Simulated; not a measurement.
# S3Cr3, r2SCAN: a self-consistent calculation at fixed positions

Program: an electronic-structure code (development build), plane waves with its own PAW datasets. The system is an isolated atom, molecule or cluster in a periodic box.

## Input

Lengths are in Å, energies in eV and positions fractional. Keys for the starting density, mixing and convergence are left out.

```yaml
crystal:
  lattice:
    - [12.914604, 0.0, 0.0]
    - [0.0, 9.177846, 0.0]
    - [0.0, 0.0, 10.143127]
  atoms:
    - { symbol: S, position: [0.506005105, 0.61257931, 0.559652614] }
    - { symbol: Cr, position: [0.457847368, 0.38742069, 0.649448601] }
    - { symbol: Cr, position: [0.678698421, 0.592918329, 0.62126013] }
    - { symbol: S, position: [0.275322992, 0.402694196, 0.588291652] }
    - { symbol: Cr, position: [0.52946644, 0.477739123, 0.350551399] }
    - { symbol: S, position: [0.724677008, 0.467250339, 0.404243127] }
kpoints:
  mp_grid: { grid: [1, 1, 1], shift: [0.0, 0.0, 0.0] }
magnetization:
  spin_polarized: false
scf:
  occupations: { method: gaussian, width: 0.0577 }
  lower_state_search: "off"
hamiltonian:
  pseudopotentials: { kind: paw }
  xc: r2scan
basis:
  ecutwfc: 500
```

## Result

- Free energy: -12850.3598 eV per cell, -2141.7266 eV per atom (its zero depends on the PAW datasets)
- Energy extrapolated to zero smearing: -12850.3597 eV per cell
- Valence electrons: 60
- k-points at the start of the run: 1
- Spin: not polarised

Electrons near each atom are the smooth valence density's integral over a sphere (radii in Å: S 1.32, Cr 1.40). The spheres may overlap, only waves up to 11 Å⁻¹ are summed, and the values aren't ionic charges.

| Atom | Electrons |
|---|---|
| S 1 | 5.32 |
| Cr 2 | 12.83 |
| Cr 3 | 12.84 |
| S 4 | 5.00 |
| Cr 5 | 12.71 |
| S 6 | 5.08 |

Long-wave Fourier components of the smooth valence density, as its integral over the cell times exp(-iG·r), in electrons:

| h k l | d, Å | Re | Im |
|---|---|---|---|
| 1 0 0 | 12.915 | -39.6 | 11.2 |
| 0 0 1 | 10.143 | -40.5 | 10.9 |
| 0 1 0 | 9.178 | -48.3 | -3.95 |
| 1 0 1 | 7.977 | 28.4 | -13.6 |
| 1 0 -1 | 7.977 | 22.9 | -2.20 |
| 1 1 0 | 7.481 | 21.8 | -6.60 |
| 1 -1 0 | 7.481 | 42.2 | -14.2 |
| 0 1 1 | 6.806 | 32.6 | -4.56 |
| 0 1 -1 | 6.806 | 32.2 | 7.02 |
| 2 0 0 | 6.457 | 9.61 | -8.41 |
| 1 1 1 | 6.021 | -17.5 | 0.39 |
| 1 1 -1 | 6.021 | -9.28 | 12.4 |
| 1 -1 1 | 6.021 | -28.3 | 18.6 |
| 1 -1 -1 | 6.021 | -27.0 | -2.04 |

This state isn't known to be the ground state.
